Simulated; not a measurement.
# Cl8Au2Cs2, r2SCAN: a self-consistent calculation at fixed positions

Program: an electronic-structure code (development build), plane waves with its own PAW datasets. The cell is a known structure type with other elements put in, at an estimated volume. It was generated, and needn't be a real material.

## Input

Lengths are in Å, energies in eV and positions fractional. Keys for the starting density, mixing and convergence are left out.

```yaml
crystal:
  lattice:
    - [6.171365, 0.0, 6.093845]
    - [0.0, 5.961707, 0.0]
    - [-3.709489, 0.0, 6.093845]
  atoms:
    - { symbol: Cl, position: [0.1183, 0.9835, 0.26] }
    - { symbol: Cl, position: [0.3817, 0.4835, 0.24] }
    - { symbol: Cl, position: [0.8817, 0.0165, 0.74] }
    - { symbol: Cl, position: [0.6183, 0.5165, 0.76] }
    - { symbol: Cl, position: [0.1691, 0.2949, 0.8728] }
    - { symbol: Cl, position: [0.3309, 0.7949, 0.6272] }
    - { symbol: Cl, position: [0.8309, 0.7051, 0.1272] }
    - { symbol: Cl, position: [0.6691, 0.2051, 0.3728] }
    - { symbol: Au, position: [0.0, 0.0, 0.0] }
    - { symbol: Au, position: [0.5, 0.5, 0.5] }
    - { symbol: Cs, position: [0.0, 0.5, 0.5] }
    - { symbol: Cs, position: [0.5, 0.0, 0.0] }
kpoints:
  mp_grid: { grid: [2, 3, 3], shift: [0.0, 0.0, 0.5] }
magnetization:
  spin_polarized: false
scf:
  occupations: { method: gaussian, width: 0.0541 }
  lower_state_search: "off"
hamiltonian:
  pseudopotentials: { kind: paw }
  xc: r2scan
basis:
  ecutwfc: 500
```

## Result

- Free energy: -46380.7984 eV per cell, -3865.0665 eV per atom (its zero depends on the PAW datasets)
- Energy extrapolated to zero smearing: -46380.7984 eV per cell
- Valence electrons: 112
- k-points at the start of the run: 8
- Spin: not polarised

Electrons near each atom are the smooth valence density's integral over a sphere (radii in Å: Cl 1.28, Au 1.40, Cs 1.40). The spheres may overlap, only waves up to 11 Å⁻¹ are summed, and the values aren't ionic charges.

| Atom | Electrons |
|---|---|
| Cl 1 | 6.23 |
| Cl 2 | 6.23 |
| Cl 3 | 6.23 |
| Cl 4 | 6.23 |
| Cl 5 | 6.20 |
| Cl 6 | 6.20 |
| Cl 7 | 6.20 |
| Cl 8 | 6.20 |
| Au 9 | 17.91 |
| Au 10 | 17.91 |
| Cs 11 | 6.70 |
| Cs 12 | 6.70 |

Long-wave Fourier components of the smooth valence density, as the integral over the cell of the density times exp(-iG·r), in electrons:

| h k l | d, Å | Re | Im |
|---|---|---|---|
| 1 0 1 | 6.094 | 25.6 | 0.00 |
| 1 1 0 | 4.869 | 32.3 | 0.00 |
| 1 -1 0 | 4.869 | 32.3 | 0.00 |
| 1 0 -1 | 4.843 | 26.9 | 0.00 |
| 0 1 1 | 4.523 | 35.2 | 0.00 |
| 0 1 -1 | 4.523 | 35.2 | 0.00 |
| 1 1 1 | 4.261 | -3.53 | 0.00 |
| 1 -1 1 | 4.261 | 3.53 | 0.00 |
| 2 0 0 | 4.220 | 30.2 | 0.00 |
| 1 1 -1 | 3.759 | -18.1 | 0.00 |
| 1 -1 -1 | 3.759 | 18.1 | 0.00 |
| 0 0 2 | 3.471 | 16.5 | 0.00 |
| 2 1 0 | 3.444 | -11.8 | 0.00 |
| 2 -1 0 | 3.444 | 11.8 | 0.00 |

This state isn't known to be the ground state.
